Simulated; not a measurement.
# Si2O4, a composed functional: a self-consistent calculation at fixed positions

Program: an electronic-structure code (development build), plane waves with its own PAW datasets. The cell matches entry 9012691 of the Crystallography Open Database, at 0.999 times its volume per atom.

## Input

Lengths are in Å, energies in eV and positions fractional. Keys for the starting density, mixing and convergence are left out.

```yaml
crystal:
  lattice:
    - [4.17550523, 0.0, 0.0]
    - [0.0, 4.17550523, 0.0]
    - [0.0, 0.0, 2.66435477]
  atoms:
    - { symbol: Si, position: [0.0, 0.0, 0.0] }
    - { symbol: Si, position: [0.5, 0.5, 0.5] }
    - { symbol: O, position: [0.30608, 0.30608, 0.0] }
    - { symbol: O, position: [0.19392, 0.80608, 0.5] }
    - { symbol: O, position: [0.69392, 0.69392, 0.0] }
    - { symbol: O, position: [0.80608, 0.19392, 0.5] }
kpoints:
  mp_grid: { grid: [4, 4, 7], shift: [0.0, 0.0, 0.0] }
magnetization:
  spin_polarized: false
scf:
  occupations: { method: fermi_dirac }
  lower_state_search: "off"
hamiltonian:
  pseudopotentials: { kind: paw }
  xc: { exchange: r2scan, correlation: pbesol }
basis:
  ecutwfc: 500
```

## Result

- Free energy: -3569.7261 eV per cell, -594.9544 eV per atom (its zero depends on the PAW datasets)
- Energy extrapolated to zero smearing: -3569.7261 eV per cell
- Valence electrons: 32
- k-points at the start of the run: 24
- Spin: not polarised

Electrons near each atom are the smooth valence density's integral over a sphere (radii in Å: Si 1.40, O 0.95). The spheres may overlap, only waves up to 11 Å⁻¹ are summed, and the values aren't ionic charges.

| Atom | Electrons |
|---|---|
| Si 1 | 6.53 |
| Si 2 | 6.53 |
| O 3 | 6.06 |
| O 4 | 6.06 |
| O 5 | 6.06 |
| O 6 | 6.06 |

Long-wave Fourier components of the smooth valence density, as its integral over the cell times exp(-iG·r), in electrons:

| h k l | d, Å | Re | Im |
|---|---|---|---|
| 1 1 0 | 2.953 | 3.75 | 0.00 |
| 1 -1 0 | 2.953 | 3.75 | 0.00 |
| 0 1 1 | 2.246 | -4.51 | 0.00 |
| 0 1 -1 | 2.246 | -4.51 | 0.00 |
| 1 0 1 | 2.246 | -4.51 | 0.00 |
| 1 0 -1 | 2.246 | -4.51 | 0.00 |
| 0 2 0 | 2.088 | -9.67 | 0.00 |
| 2 0 0 | 2.088 | -9.67 | 0.00 |
| 1 1 1 | 1.978 | -10.9 | 0.00 |
| 1 1 -1 | 1.978 | -10.9 | 0.00 |
| 1 -1 1 | 1.978 | 10.9 | 0.00 |
| 1 -1 -1 | 1.978 | 10.9 | 0.00 |
| 1 2 0 | 1.867 | 6.94 | 0.00 |
| 1 -2 0 | 1.867 | -6.94 | 0.00 |

This state isn't known to be the ground state.
